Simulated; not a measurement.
# Au2FSn, r2SCAN with spin-orbit coupling: a self-consistent calculation at fixed positions

Program: an electronic-structure code (development build), plane waves with its own PAW datasets. The cell is a known structure type with other elements put in, then strained and with its atoms displaced. It was generated, and needn't be a real material.

## Input

Lengths are in Å, energies in eV and positions fractional. Keys for the starting density, mixing and convergence are left out.

```yaml
crystal:
  lattice:
    - [0.133568, 3.167463, 3.304186]
    - [3.287301, 0.060308, 3.377446]
    - [3.358518, 3.311939, -0.010909]
  atoms:
    - { symbol: Au, position: [0.272217, 0.249484, 0.226053] }
    - { symbol: Au, position: [0.73832, 0.787591, 0.715648] }
    - { symbol: F, position: [0.035917, 0.027184, 0.961309] }
    - { symbol: Sn, position: [0.57476, 0.498021, 0.469302] }
kpoints:
  mp_grid: { grid: [5, 5, 5], shift: [0.0, 0.5, 0.0] }
magnetization:
  noncollinear: true
  spin_orbit: true
scf:
  occupations: { method: fermi_dirac }
hamiltonian:
  pseudopotentials: { kind: paw_fr }
  xc: r2scan
basis:
  ecutwfc: 500
```

## Result

- Free energy: -33113.5361 eV per cell, -8278.3840 eV per atom (its zero depends on the PAW datasets)
- Energy extrapolated to zero smearing: -33113.5110 eV per cell
- Valence electrons: 59
- k-points at the start of the run: 63
- Spin: spinor wavefunctions, with every site's spin moment under 0.01 μB

Electrons near each atom are the smooth valence density's integral over a sphere (radii in Å: Au 1.40, F 0.96, Sn 1.40). The spheres may overlap, only waves up to 11 Å⁻¹ are summed, and the values aren't ionic charges.

| Atom | Electrons |
|---|---|
| Au 1 | 17.81 |
| Au 2 | 17.78 |
| F 3 | 6.65 |
| Sn 4 | 12.29 |

Long-wave Fourier components of the smooth valence density, as its integral over the cell times exp(-iG·r), in electrons:

| h k l | d, Å | Re | Im |
|---|---|---|---|
| 0 0 1 | 3.864 | -4.53 | -0.57 |
| 1 1 1 | 3.846 | -2.78 | 1.62 |
| 0 1 0 | 3.746 | -0.28 | -1.52 |
| 1 0 0 | 3.638 | -5.29 | 2.96 |
| 1 1 0 | 3.345 | -12.0 | -2.34 |
| 0 1 1 | 3.251 | -10.7 | 0.53 |
| 1 0 1 | 3.204 | -10.3 | -5.94 |
| 1 1 2 | 2.358 | 28.7 | 3.86 |
| 1 2 1 | 2.355 | 28.5 | -4.57 |
| 0 1 -1 | 2.345 | 27.5 | -8.26 |
| 1 0 -1 | 2.308 | 26.2 | -9.66 |
| 2 1 1 | 2.284 | 26.0 | -5.78 |
| 1 -1 0 | 2.213 | 25.8 | -1.62 |
| 1 1 -1 | 2.020 | -0.25 | 0.57 |

This state isn't known to be the ground state.
